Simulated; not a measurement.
# SmCuCo3, PBEsol: a self-consistent calculation at fixed positions

Program: an electronic-structure code (development build), plane waves with its own PAW datasets. The cell is a known structure type with other elements put in, at an estimated volume. It was generated, and needn't be a real material.

## Input

Lengths are in Å, energies in eV and positions fractional. Keys for the starting density, mixing and convergence are left out.

```yaml
crystal:
  lattice:
    - [0.0, 3.777432, 0.0]
    - [3.777432, 0.0, 0.0]
    - [1.888716, 1.888716, -4.811369]
  atoms:
    - { symbol: Sm, position: [0.1483, 0.1483, 0.7034] }
    - { symbol: Cu, position: [0.52047, 0.52047, 0.95906] }
    - { symbol: Co, position: [0.89813, 0.39813, 0.20374] }
    - { symbol: Co, position: [0.39813, 0.89813, 0.20374] }
    - { symbol: Co, position: [0.74362, 0.74362, 0.51276] }
kpoints:
  mp_grid: { grid: [5, 5, 4], shift: [0.0, 0.0, 0.0] }
magnetization:
  spin_polarized: false
scf:
  occupations: { method: gaussian, width: 0.2034 }
  lower_state_search: "off"
hamiltonian:
  pseudopotentials: { kind: paw }
  xc: pbesol
basis:
  ecutwfc: 420
```

## Result

- Free energy: -30006.8735 eV per cell, -6001.3747 eV per atom (its zero depends on the PAW datasets)
- Energy extrapolated to zero smearing: -30006.5731 eV per cell
- Valence electrons: 86
- k-points at the start of the run: 33
- Spin: not polarised

Electrons near each atom are the smooth valence density's integral over a sphere (radii in Å: Sm 1.40, Cu 1.40, Co 1.39). The spheres may overlap, only waves up to 11 Å⁻¹ are summed, and the values aren't ionic charges.

| Atom | Electrons |
|---|---|
| Sm 1 | 13.88 |
| Cu 2 | 19.51 |
| Co 3 | 16.98 |
| Co 4 | 16.98 |
| Co 5 | 17.09 |

Long-wave Fourier components of the smooth valence density, as its integral over the cell times exp(-iG·r), in electrons:

| h k l | d, Å | Re | Im |
|---|---|---|---|
| 0 0 1 | 4.811 | 6.52 | -11.5 |
| 0 1 0 | 3.516 | -9.99 | 7.54 |
| 0 1 1 | 3.516 | -9.99 | -7.54 |
| 1 0 0 | 3.516 | -9.99 | 7.54 |
| 1 0 1 | 3.516 | -9.99 | -7.54 |
| 1 1 1 | 2.671 | 9.51 | 0.00 |
| 1 -1 0 | 2.671 | 9.51 | 0.00 |
| 0 1 2 | 2.445 | -17.1 | 8.46 |
| 0 1 -1 | 2.445 | -17.1 | -8.46 |
| 1 0 2 | 2.445 | -17.1 | 8.46 |
| 1 0 -1 | 2.445 | -17.1 | -8.46 |
| 0 0 2 | 2.406 | -1.86 | -11.2 |
| 1 1 0 | 2.335 | -6.55 | -30.9 |
| 1 1 2 | 2.335 | -6.55 | 30.9 |

This state isn't known to be the ground state.
